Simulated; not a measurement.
# FeCd2, r2SCAN: a self-consistent calculation at fixed positions

Program: an electronic-structure code (development build), plane waves with its own PAW datasets. The cell is a known structure type with other elements put in, at an estimated volume. It was generated, and needn't be a real material.

## Input

Lengths are in Å, energies in eV and positions fractional. Keys for the starting density, mixing and convergence are left out.

```yaml
crystal:
  lattice:
    - [1.695924, 2.937425, 0.0]
    - [-1.695924, 2.937425, 0.0]
    - [0.0, 0.0, 5.667074]
  atoms:
    - { symbol: Fe, position: [0.0, 0.0, 0.0] }
    - { symbol: Cd, position: [0.33333, 0.33334, 0.25] }
    - { symbol: Cd, position: [0.66667, 0.66666, 0.75] }
kpoints:
  mp_grid: { grid: [6, 6, 3], shift: [0.0, 0.0, 0.0] }
magnetization:
  spin_polarized: false
scf:
  occupations: { method: gaussian, width: 0.034 }
  lower_state_search: "off"
hamiltonian:
  pseudopotentials: { kind: paw }
  xc: r2scan
basis:
  ecutwfc: 500
```

## Result

- Free energy: -21018.1067 eV per cell, -7006.0356 eV per atom (its zero depends on the PAW datasets)
- Energy extrapolated to zero smearing: -21018.1039 eV per cell
- Valence electrons: 56
- k-points at the start of the run: 17
- Spin: not polarised

Electrons near each atom are the smooth valence density's integral over a sphere (radii in Å: Fe 1.40, Cd 1.40). The spheres may overlap, only waves up to 11 Å⁻¹ are summed, and the values aren't ionic charges.

| Atom | Electrons |
|---|---|
| Fe 1 | 16.06 |
| Cd 2 | 18.98 |
| Cd 3 | 18.98 |

Long-wave Fourier components of the smooth valence density, as its integral over the cell times exp(-iG·r), in electrons:

| h k l | d, Å | Re | Im |
|---|---|---|---|
| 0 0 1 | 5.667 | 14.5 | 0.00 |
| 1 1 0 | 2.937 | -1.86 | 0.00 |
| 0 1 0 | 2.937 | -1.86 | 0.00 |
| 1 0 0 | 2.937 | -1.86 | 0.00 |
| 0 0 2 | 2.833 | -14.8 | 0.00 |
| 1 1 1 | 2.608 | 31.4 | 0.00 |
| 1 1 -1 | 2.608 | -10.5 | 0.00 |
| 0 1 1 | 2.608 | -10.5 | 0.00 |
| 0 1 -1 | 2.608 | 31.4 | 0.00 |
| 1 0 1 | 2.608 | -10.5 | 0.00 |
| 1 0 -1 | 2.608 | 31.4 | 0.00 |
| 1 1 2 | 2.039 | 18.1 | 0.00 |
| 1 1 -2 | 2.039 | 18.0 | 0.00 |
| 0 1 2 | 2.039 | 18.0 | 0.00 |

This state isn't known to be the ground state.
